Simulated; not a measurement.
# Mg2Se2, LDA: a self-consistent calculation at fixed positions

Program: an electronic-structure code (development build), plane waves with its own PAW datasets. The cell is strained, with displaced atoms. It was generated, and needn't be a real material.

## Input

Lengths are in Å, energies in eV and positions fractional. Keys for the starting density, mixing and convergence are left out.

```yaml
crystal:
  lattice:
    - [-2.756319, 5.529204, 2.761666]
    - [2.756416, 0.006711, 2.74834]
    - [2.766261, 2.77114, -0.003134]
  atoms:
    - { symbol: Mg, position: [0.007176, 0.02563, 0.030491] }
    - { symbol: Mg, position: [0.488159, 0.542721, 0.953117] }
    - { symbol: Se, position: [0.272224, 0.786751, 0.553631] }
    - { symbol: Se, position: [0.739075, 0.308385, 0.468004] }
kpoints:
  mp_grid: { grid: [3, 5, 6], shift: [0.5, 0.5, 0.0] }
magnetization:
  spin_polarized: false
scf:
  occupations: { method: fermi_dirac, width: 0.0225 }
  lower_state_search: "off"
hamiltonian:
  pseudopotentials: { kind: paw }
  xc: lda
basis:
  ecutwfc: 420
```

## Result

- Free energy: -14574.3762 eV per cell, -3643.5940 eV per atom (its zero depends on the PAW datasets)
- Energy extrapolated to zero smearing: -14574.3762 eV per cell
- Valence electrons: 52
- k-points at the start of the run: 46
- Spin: not polarised

Electrons near each atom are the smooth valence density's integral over a sphere (radii in Å: Mg 1.40, Se 1.40). The spheres may overlap, only waves up to 11 Å⁻¹ are summed, and the values aren't ionic charges.

| Atom | Electrons |
|---|---|
| Mg 1 | 8.80 |
| Mg 2 | 9.07 |
| Se 3 | 15.22 |
| Se 4 | 15.13 |

Long-wave Fourier components of the smooth valence density, as its integral over the cell times exp(-iG·r), in electrons:

| h k l | d, Å | Re | Im |
|---|---|---|---|
| 1 0 0 | 6.377 | -3.04 | -0.92 |
| 1 0 1 | 3.337 | 8.81 | -5.28 |
| 0 1 1 | 3.330 | -4.86 | -1.07 |
| 0 1 0 | 3.317 | -1.38 | 1.27 |
| 0 0 1 | 3.193 | -7.89 | 2.27 |
| 1 1 1 | 3.189 | -6.11 | 6.50 |
| 2 0 0 | 3.189 | -7.89 | 2.03 |
| 1 -1 0 | 3.178 | -7.65 | -2.56 |
| 2 0 1 | 2.766 | 30.8 | -1.53 |
| 1 -1 -1 | 2.761 | 32.7 | 9.04 |
| 1 1 0 | 2.753 | 32.7 | -9.44 |
| 1 0 -1 | 2.536 | -3.16 | 2.33 |
| 2 1 1 | 2.534 | 6.46 | -7.24 |
| 2 -1 0 | 2.529 | 5.68 | -1.00 |

This state isn't known to be the ground state.
